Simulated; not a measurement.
# Pd2Dy2, PBE: a self-consistent calculation at fixed positions

Program: an electronic-structure code (development build), plane waves with its own PAW datasets. The cell is strained, with displaced atoms. It was generated, and needn't be a real material.

## Input

Lengths are in Å, energies in eV and positions fractional. Keys for the starting density, mixing and convergence are left out.

```yaml
crystal:
  lattice:
    - [3.387288, 0.00441, -3.453023]
    - [-0.036993, 3.420121, -0.041403]
    - [3.531968, -0.078396, 3.597702]
  atoms:
    - { symbol: Pd, position: [0.953542, 0.49848, 0.45961], spin: 1.0 }
    - { symbol: Pd, position: [0.485393, 0.436159, 0.020578], spin: 1.0 }
    - { symbol: Dy, position: [0.991315, 0.991446, 0.039272], spin: 5.0 }
    - { symbol: Dy, position: [0.473949, 0.014186, 0.4957], spin: 5.0 }
kpoints:
  mp_grid: { grid: [4, 5, 4], shift: [0.0, 0.5, 0.5] }
magnetization:
  spin_polarized: true
scf:
  occupations: { method: fermi_dirac }
hamiltonian:
  pseudopotentials: { kind: paw }
  xc: pbe
basis:
  ecutwfc: 420
```

## Result

- Free energy: -35159.3209 eV per cell, -8789.8302 eV per atom (its zero depends on the PAW datasets)
- Energy extrapolated to zero smearing: -35159.1393 eV per cell
- Valence electrons: 76
- k-points at the start of the run: 40
- Spin: collinear
- Total spin moment of the cell: about 9.6 μB

Electrons near each atom are the smooth valence density's integral over a sphere (radii in Å: Pd 1.40, Dy 1.40). The spheres may overlap, only waves up to 11 Å⁻¹ are summed, and the values aren't ionic charges. The spin moments are the program's own, from other spheres that don't overlap.

| Atom | Electrons | Spin moment, μB |
|---|---|---|
| Pd 1 | 17.40 | 0.02 |
| Pd 2 | 17.36 | 0.02 |
| Dy 3 | 17.96 | 4.68 |
| Dy 4 | 17.92 | 4.68 |

Long-wave Fourier components of the smooth valence density, as the integral over the cell of the density times exp(-iG·r), in electrons:

| h k l | d, Å | Re | Im |
|---|---|---|---|
| 0 0 1 | 5.039 | -0.12 | -10.3 |
| 1 0 0 | 4.836 | -0.39 | 1.20 |
| 1 0 -1 | 3.522 | 1.32 | 2.69 |
| 1 0 1 | 3.457 | 3.14 | -6.27 |
| 0 1 0 | 3.419 | 2.73 | -5.64 |
| 0 1 -1 | 2.872 | 0.76 | -3.39 |
| 1 1 0 | 2.793 | -0.87 | 2.36 |
| 1 -1 0 | 2.790 | 0.28 | -9.36 |
| 0 1 1 | 2.788 | -0.17 | -1.65 |
| 0 0 2 | 2.519 | 38.8 | -2.30 |
| 1 1 -1 | 2.482 | 38.5 | 10.4 |
| 1 -1 1 | 2.457 | 37.7 | 1.18 |
| 1 -1 -1 | 2.425 | 39.4 | 3.52 |
| 2 0 0 | 2.418 | 37.7 | 11.5 |

This state isn't known to be the ground state. An open f shell has many self-consistent states, and a run often ends in a higher one.
